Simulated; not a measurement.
# Hg4Tm2, PBE: a self-consistent calculation at fixed positions

Program: an electronic-structure code (development build), plane waves with its own PAW datasets. The cell is a known structure type with other elements put in, at an estimated volume. It was generated, and needn't be a real material.

## Input

Lengths are in Å, energies in eV and positions fractional. Keys for the starting density, mixing and convergence are left out.

```yaml
crystal:
  lattice:
    - [2.37313424, 4.11038587, 0.0]
    - [-2.37313424, 4.11038587, 0.0]
    - [0.0, 0.0, 7.37542417]
  atoms:
    - { symbol: Hg, position: [0.3333, 0.3334, 0.04], spin: 0.0 }
    - { symbol: Hg, position: [0.6666, 0.6667, 0.54], spin: 0.0 }
    - { symbol: Hg, position: [0.3333, 0.3334, 0.46], spin: 0.0 }
    - { symbol: Hg, position: [0.6667, 0.6667, 0.96], spin: 0.0 }
    - { symbol: Tm, position: [0.0, 0.0, 0.25], spin: 2.0 }
    - { symbol: Tm, position: [0.0, 0.0, 0.75], spin: 2.0 }
kpoints:
  mp_grid: { grid: [5, 5, 3], shift: [0.0, 0.0, 0.0] }
magnetization:
  spin_polarized: true
scf:
  occupations: { method: gaussian, width: 0.0194 }
hamiltonian:
  pseudopotentials: { kind: paw }
  xc: pbe
basis:
  ecutwfc: 420
```

## Result

- Free energy: -81079.1726 eV per cell, -13513.1954 eV per atom (its zero depends on the PAW datasets)
- Energy extrapolated to zero smearing: -81079.1718 eV per cell
- Valence electrons: 126
- k-points at the start of the run: 38 (the crystal's symmetry wasn't imposed)
- Spin: collinear
- Total spin moment of the cell: about 2.8 μB

Electrons near each atom are the smooth valence density's integral over a sphere (radii in Å: Hg 1.40, Tm 1.40). The spheres may overlap, only waves up to 11 Å⁻¹ are summed, and the values aren't ionic charges. The spin moments are the program's own, from other spheres that don't overlap.

| Atom | Electrons | Spin moment, μB |
|---|---|---|
| Hg 1 | 18.73 | 0.01 |
| Hg 2 | 18.73 | 0.01 |
| Hg 3 | 18.73 | 0.01 |
| Hg 4 | 18.73 | 0.01 |
| Tm 5 | 20.82 | 1.31 |
| Tm 6 | 20.82 | 1.31 |

Long-wave Fourier components of the smooth valence density, as its integral over the cell times exp(-iG·r), in electrons:

| h k l | d, Å | Re | Im |
|---|---|---|---|
| 0 1 0 | 4.110 | 5.77 | 0.01 |
| 1 0 0 | 4.110 | 5.78 | 0.00 |
| 1 1 0 | 4.110 | 5.78 | 0.00 |
| 0 0 2 | 3.688 | 15.8 | 0.00 |
| 0 1 1 | 3.591 | -12.3 | 0.00 |
| 0 1 -1 | 3.591 | 12.3 | 0.00 |
| 1 0 1 | 3.591 | -12.3 | 0.00 |
| 1 0 -1 | 3.591 | 12.3 | 0.01 |
| 1 1 1 | 3.590 | 12.3 | 0.00 |
| 1 1 -1 | 3.590 | -12.3 | 0.01 |
| 0 1 2 | 2.745 | -50.0 | 0.00 |
| 0 1 -2 | 2.745 | -50.0 | 0.00 |
| 1 0 2 | 2.745 | -50.0 | 0.00 |
| 1 0 -2 | 2.745 | -50.0 | 0.00 |

This state isn't known to be the ground state. An open f shell has many self-consistent states, and a run often ends in a higher one.
